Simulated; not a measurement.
# BaMg2Si2Li2, PBEsol: a self-consistent calculation at fixed positions

Program: an electronic-structure code (development build), plane waves with its own PAW datasets. The cell is a crystal's, with a point defect. It was generated, and needn't be a real material.

## Input

Lengths are in Å, energies in eV and positions fractional. Keys for the starting density, mixing and convergence are left out.

```yaml
crystal:
  lattice:
    - [2.268094, 3.944644, -0.023409]
    - [-2.280166, 3.951614, -0.004231]
    - [-2.31252, 1.289254, 8.693428]
  atoms:
    - { symbol: Ba, position: [0.006694, 0.999224, 0.989642] }
    - { symbol: Mg, position: [0.873161, 0.271428, 0.601891] }
    - { symbol: Si, position: [0.125622, 0.735871, 0.405702] }
    - { symbol: Li, position: [0.445515, 0.112139, 0.290521] }
    - { symbol: Li, position: [0.573941, 0.860447, 0.713405] }
    - { symbol: Mg, position: [0.757573, 0.484376, 0.277295] }
    - { symbol: Si, position: [0.212919, 0.520635, 0.720913] }
kpoints:
  mp_grid: { grid: [5, 5, 2], shift: [0.5, 0.5, 0.0] }
magnetization:
  spin_polarized: false
scf:
  occupations: { method: fermi_dirac }
  lower_state_search: "off"
hamiltonian:
  pseudopotentials: { kind: paw }
  xc: pbesol
basis:
  ecutwfc: 420
```

## Result

- Free energy: -11336.4766 eV per cell, -1619.4967 eV per atom (its zero depends on the PAW datasets)
- Energy extrapolated to zero smearing: -11336.4342 eV per cell
- Valence electrons: 44
- k-points at the start of the run: 26
- Spin: not polarised

Electrons near each atom are the smooth valence density's integral over a sphere (radii in Å: Ba 1.40, Mg 1.40, Si 1.40, Li 1.40). The spheres may overlap, only waves up to 11 Å⁻¹ are summed, and the values aren't ionic charges.

| Atom | Electrons |
|---|---|
| Ba 1 | 7.38 |
| Mg 2 | 8.95 |
| Si 3 | 3.08 |
| Li 4 | 2.77 |
| Li 5 | 2.82 |
| Mg 6 | 9.03 |
| Si 7 | 3.18 |

Long-wave Fourier components of the smooth valence density, as its integral over the cell times exp(-iG·r), in electrons:

| h k l | d, Å | Re | Im |
|---|---|---|---|
| 0 0 1 | 8.688 | -5.44 | -1.61 |
| 0 0 2 | 4.344 | -5.18 | -2.95 |
| 1 1 0 | 3.908 | 7.36 | -11.0 |
| 0 1 1 | 3.904 | 8.82 | 10.2 |
| 1 0 0 | 3.885 | 8.79 | 10.3 |
| 1 0 -1 | 3.779 | -3.64 | -7.64 |
| 0 1 0 | 3.773 | -3.00 | -6.13 |
| 1 1 1 | 3.771 | -2.58 | 6.55 |
| 1 1 -1 | 3.387 | 3.79 | 2.66 |
| 0 1 2 | 3.381 | 2.93 | -1.68 |
| 1 0 1 | 3.353 | 3.35 | -1.73 |
| 1 0 -2 | 3.158 | 4.25 | -1.23 |
| 0 1 -1 | 3.141 | 3.79 | -0.57 |
| 1 1 2 | 3.137 | 3.94 | 1.38 |

This state isn't known to be the ground state.
